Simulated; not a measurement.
# AgTi, PBE +U with spin-orbit coupling: a self-consistent calculation at fixed positions

Program: an electronic-structure code (development build), plane waves with its own PAW datasets. The cell is strained, with displaced atoms. It was generated, and needn't be a real material.

## Input

Lengths are in Å, energies in eV and positions fractional. Keys for the starting density, mixing and convergence are left out.

```yaml
crystal:
  lattice:
    - [2.990579, -0.001578, 0.041642]
    - [-0.001578, 2.96683, 0.022011]
    - [0.058503, 0.030923, 4.174915]
  atoms:
    - { symbol: Ag, position: [0.000955, 0.000473, 0.986925] }
    - { symbol: Ti, position: [0.485967, 0.521937, 0.524129], spin: 1, spin_axis: [0.01401, 0.00741, 0.99987] }
kpoints:
  mp_grid: { grid: [6, 6, 4], shift: [0.5, 0.0, 0.0] }
magnetization:
  noncollinear: true
  spin_orbit: true
scf:
  occupations: { method: fermi_dirac }
hamiltonian:
  pseudopotentials: { kind: paw_fr }
  xc: pbe
  hubbard:
    projectors: all-electron-ortho-atomic
    sites: [{ species: Ti, l: d, u_eff: 3.96 }]
basis:
  ecutwfc: 420
```

## Result

- Free energy: -10089.5194 eV per cell, -5044.7597 eV per atom (its zero depends on the PAW datasets)
- Energy extrapolated to zero smearing: -10089.5057 eV per cell
- Valence electrons: 31
- k-points at the start of the run: 144
- Spin: spinor wavefunctions
- Total spin moment of the cell: about (1.8, -0.1, 0.9) μB

Electrons near each atom are the smooth valence density's integral over a sphere (radii in Å: Ag 1.40, Ti 1.40). The spheres may overlap, only waves up to 11 Å⁻¹ are summed, and the values aren't ionic charges. The spin moments are the program's own, under a smooth weight round each atom that overlaps its neighbours', so an atom can show some of a neighbour's spin and they needn't add up to the total.

| Atom | Electrons | Spin moment (x, y, z), μB |
|---|---|---|
| Ag 1 | 18.20 | 0.07, 0.00, 0.03 |
| Ti 2 | 10.68 | 1.28, -0.03, 0.64 |

Eigenvalues of the Hubbard occupation matrices (spin and orbital together):

- Ti 2 3d: 0.03 0.05 0.07 0.08 0.12 0.15 0.16 0.23 0.90 0.91

Long-wave Fourier components of the smooth valence density, as its integral over the cell times exp(-iG·r), in electrons:

| h k l | d, Å | Re | Im |
|---|---|---|---|
| 0 0 1 | 4.173 | 6.28 | 2.63 |
| 1 0 0 | 2.990 | 5.41 | -0.71 |
| 0 1 0 | 2.967 | 5.41 | 0.95 |
| 1 0 1 | 2.463 | 16.7 | 0.42 |
| 0 1 1 | 2.435 | 16.2 | -0.89 |
| 0 1 -1 | 2.401 | 16.2 | -0.80 |
| 1 0 -1 | 2.399 | 16.1 | 0.50 |
| 1 -1 0 | 2.107 | 14.0 | 1.14 |
| 1 1 0 | 2.104 | 14.0 | -0.34 |
| 0 0 2 | 2.087 | 13.6 | -0.10 |
| 1 1 1 | 1.902 | 3.23 | 1.47 |
| 1 -1 1 | 1.888 | 3.10 | 0.26 |
| 1 -1 -1 | 1.874 | 3.36 | -2.29 |
| 1 1 -1 | 1.857 | 3.04 | -1.12 |

This state isn't known to be the ground state.
